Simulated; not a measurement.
# NbCrF6, r2SCAN +U: a self-consistent calculation at fixed positions

Program: an electronic-structure code (development build), plane waves with its own PAW datasets. The cell is a slab in vacuum. It was generated, and needn't be a real material.

## Input

Lengths are in Å, energies in eV and positions fractional. Keys for the starting density, mixing and convergence are left out.

```yaml
crystal:
  lattice:
    - [5.624806, 0.0, 0.0]
    - [2.779334, -5.097824, 0.0]
    - [0.0, 0.0, 16.201325]
  atoms:
    - { symbol: Nb, position: [0.752934, 0.650887, 0.253392] }
    - { symbol: Cr, position: [0.378815, 0.339923, 0.112253] }
    - { symbol: F, position: [0.220617, 0.174509, 0.043422] }
    - { symbol: F, position: [0.064479, 0.485394, 0.188538] }
    - { symbol: F, position: [0.587824, 0.496361, 0.18729] }
    - { symbol: F, position: [0.733022, 0.173859, 0.041942] }
    - { symbol: F, position: [0.179884, 0.7475, 0.033138] }
    - { symbol: F, position: [0.593493, 0.938602, 0.19788] }
kpoints:
  mp_grid: { grid: [4, 4, 1], shift: [0.5, 0.0, 0.0] }
magnetization:
  spin_polarized: false
scf:
  occupations: { method: fermi_dirac }
  lower_state_search: "off"
hamiltonian:
  pseudopotentials: { kind: paw }
  xc: r2scan
  hubbard:
    projectors: all-electron-ortho-atomic
    sites:
      - { species: Cr, l: d, u_eff: 3.35 }
      - { species: Nb, l: d, u_eff: 2.56 }
basis:
  ecutwfc: 500
```

## Result

- Free energy: -12792.4075 eV per cell, -1599.0509 eV per atom (its zero depends on the PAW datasets)
- Energy extrapolated to zero smearing: -12792.3032 eV per cell
- Valence electrons: 69
- k-points at the start of the run: 8
- Spin: not polarised

Electrons near each atom are the smooth valence density's integral over a sphere (radii in Å: Nb 1.40, Cr 1.40, F 0.96). The spheres may overlap, only waves up to 11 Å⁻¹ are summed, and the values aren't ionic charges.

| Atom | Electrons |
|---|---|
| Nb 1 | 12.21 |
| Cr 2 | 12.96 |
| F 3 | 6.60 |
| F 4 | 6.83 |
| F 5 | 6.79 |
| F 6 | 6.56 |
| F 7 | 6.50 |
| F 8 | 6.85 |

Eigenvalues of the Hubbard occupation matrices (for one spin):

- Nb 1 4d: 0.14 0.15 0.17 0.21 0.92
- Cr 2 3d: 0.09 0.12 0.23 0.69 0.97

Long-wave Fourier components of the smooth valence density, as its integral over the cell times exp(-iG·r), in electrons:

| h k l | d, Å | Re | Im |
|---|---|---|---|
| 0 0 1 | 16.201 | 38.3 | -45.6 |
| 0 0 2 | 8.101 | -5.88 | -35.7 |
| 0 0 3 | 5.400 | -8.44 | -4.90 |
| 0 1 0 | 5.098 | -12.9 | -5.05 |
| 1 0 0 | 4.939 | -9.81 | 0.39 |
| 1 1 0 | 4.912 | -10.9 | 8.31 |
| 0 1 1 | 4.863 | -0.39 | 2.44 |
| 0 1 -1 | 4.863 | -3.38 | -26.0 |
| 1 0 1 | 4.724 | 2.67 | -1.23 |
| 1 0 -1 | 4.724 | -11.8 | -19.4 |
| 1 1 1 | 4.700 | 4.79 | 25.2 |
| 1 1 -1 | 4.700 | -0.01 | -3.53 |
| 0 1 2 | 4.315 | 1.73 | -5.99 |
| 0 1 -2 | 4.315 | 25.2 | -21.8 |

This state isn't known to be the ground state.
